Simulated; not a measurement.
# W2Hg2O8, r2SCAN: a self-consistent calculation at fixed positions

Program: an electronic-structure code (development build), plane waves with its own PAW datasets. The cell is disordered. It was generated, and needn't be a real material.

## Input

Lengths are in Å, energies in eV and positions fractional. Keys for the starting density, mixing and convergence are left out.

```yaml
crystal:
  lattice:
    - [5.147973, 0.604487, -0.683044]
    - [0.146257, 5.374144, -0.188721]
    - [-0.46679, -0.971395, 6.350162]
  atoms:
    - { symbol: W, position: [0.515321, 0.862155, 0.856706] }
    - { symbol: W, position: [0.012396, 0.272083, 0.27977] }
    - { symbol: Hg, position: [0.093107, 0.711501, 0.062939] }
    - { symbol: Hg, position: [0.793022, 0.310075, 0.793015] }
    - { symbol: O, position: [0.738063, 0.929979, 0.344009] }
    - { symbol: O, position: [0.327872, 0.61992, 0.472783] }
    - { symbol: O, position: [0.893478, 0.645655, 0.583475] }
    - { symbol: O, position: [0.397798, 0.330092, 0.041277] }
    - { symbol: O, position: [0.086153, 0.924666, 0.531883] }
    - { symbol: O, position: [0.560903, 0.630194, 0.203415] }
    - { symbol: O, position: [0.447223, 0.105987, 0.529809] }
    - { symbol: O, position: [0.529472, 0.318747, 0.346466] }
kpoints:
  mp_grid: { grid: [4, 4, 3], shift: [0.0, 0.5, 0.0] }
magnetization:
  spin_polarized: false
scf:
  occupations: { method: cold, width: 0.1956 }
  lower_state_search: "off"
hamiltonian:
  pseudopotentials: { kind: paw }
  xc: r2scan
basis:
  ecutwfc: 500
```

## Result

- Free energy: -52959.2967 eV per cell, -4413.2747 eV per atom (its zero depends on the PAW datasets)
- Energy extrapolated to zero smearing: -52959.2957 eV per cell
- Valence electrons: 116
- k-points at the start of the run: 24
- Spin: not polarised

Electrons near each atom are the smooth valence density's integral over a sphere (radii in Å: W 1.40, Hg 1.40, O 0.95). The spheres may overlap, only waves up to 11 Å⁻¹ are summed, and the values aren't ionic charges.

| Atom | Electrons |
|---|---|
| W 1 | 11.56 |
| W 2 | 11.51 |
| Hg 3 | 18.51 |
| Hg 4 | 18.43 |
| O 5 | 5.25 |
| O 6 | 5.28 |
| O 7 | 5.29 |
| O 8 | 5.36 |
| O 9 | 5.27 |
| O 10 | 5.30 |
| O 11 | 5.33 |
| O 12 | 5.28 |

Long-wave Fourier components of the smooth valence density, as the integral over the cell of the density times exp(-iG·r), in electrons:

| h k l | d, Å | Re | Im |
|---|---|---|---|
| 0 0 1 | 6.205 | 5.48 | -3.97 |
| 0 1 0 | 5.252 | -6.59 | 2.06 |
| 1 0 0 | 5.072 | 4.66 | 6.28 |
| 0 1 -1 | 4.370 | -11.4 | 3.74 |
| 1 0 -1 | 4.368 | 17.3 | 2.63 |
| 1 1 0 | 3.868 | 9.83 | 2.62 |
| 1 1 -1 | 3.766 | -9.96 | 1.82 |
| 0 1 1 | 3.724 | -3.37 | 11.6 |
| 1 0 1 | 3.597 | -10.7 | -6.94 |
| 1 -1 0 | 3.462 | -19.0 | -4.22 |
| 0 0 2 | 3.102 | 1.18 | 5.32 |
| 1 -1 -1 | 3.059 | -15.8 | 17.9 |
| 1 -1 1 | 2.988 | -3.61 | -17.9 |
| 1 1 1 | 2.947 | 14.1 | 3.59 |

This state isn't known to be the ground state.
